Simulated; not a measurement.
# CsCo2Si2, RPBE: a self-consistent calculation at fixed positions

Program: an electronic-structure code (development build), plane waves with its own PAW datasets. The cell is a known structure type with other elements put in, then strained and with its atoms displaced. It was generated, and needn't be a real material.

## Input

Lengths are in Å, energies in eV and positions fractional. Keys for the starting density, mixing and convergence are left out.

```yaml
crystal:
  lattice:
    - [-0.002918, 4.277559, 0.082494]
    - [4.185052, -0.002918, -0.011749]
    - [2.107311, 2.023259, -5.632179]
  atoms:
    - { symbol: Cs, position: [0.015758, 0.977244, 0.974] }
    - { symbol: Co, position: [0.749062, 0.232722, 0.502823] }
    - { symbol: Co, position: [0.258051, 0.739196, 0.486856] }
    - { symbol: Si, position: [0.395472, 0.370304, 0.268998] }
    - { symbol: Si, position: [0.587521, 0.625068, 0.746042] }
kpoints:
  mp_grid: { grid: [5, 5, 3], shift: [0.5, 0.0, 0.5] }
magnetization:
  spin_polarized: false
scf:
  occupations: { method: fermi_dirac, width: 0.0165 }
  lower_state_search: "off"
hamiltonian:
  pseudopotentials: { kind: paw }
  xc: rpbe
basis:
  ecutwfc: 420
```

## Result

- Free energy: -17218.0640 eV per cell, -3443.6128 eV per atom (its zero depends on the PAW datasets)
- Energy extrapolated to zero smearing: -17218.0614 eV per cell
- Valence electrons: 51
- k-points at the start of the run: 38
- Spin: not polarised

Electrons near each atom are the smooth valence density's integral over a sphere (radii in Å: Cs 1.40, Co 1.39, Si 1.40). The spheres may overlap, only waves up to 11 Å⁻¹ are summed, and the values aren't ionic charges.

| Atom | Electrons |
|---|---|
| Cs 1 | 6.78 |
| Co 2 | 16.45 |
| Co 3 | 16.48 |
| Si 4 | 3.26 |
| Si 5 | 3.19 |

Long-wave Fourier components of the smooth valence density, as its integral over the cell times exp(-iG·r), in electrons:

| h k l | d, Å | Re | Im |
|---|---|---|---|
| 0 0 1 | 5.664 | -25.1 | 0.05 |
| 1 0 0 | 4.053 | 0.66 | -0.62 |
| 1 0 1 | 3.949 | 2.13 | 0.28 |
| 0 1 1 | 3.933 | 2.76 | 1.57 |
| 0 1 0 | 3.918 | 2.53 | 0.67 |
| 1 -1 0 | 2.992 | -20.0 | 2.18 |
| 1 1 1 | 2.989 | -20.1 | -1.84 |
| 1 0 -1 | 2.887 | 5.78 | -0.68 |
| 0 0 2 | 2.832 | 24.9 | 2.56 |
| 0 1 2 | 2.812 | 1.70 | 0.73 |
| 0 1 -1 | 2.796 | 2.10 | -0.07 |
| 1 0 2 | 2.776 | 5.56 | 0.56 |
| 1 -1 -1 | 2.681 | 25.6 | -4.25 |
| 1 1 0 | 2.669 | 26.0 | 1.69 |

This state isn't known to be the ground state.
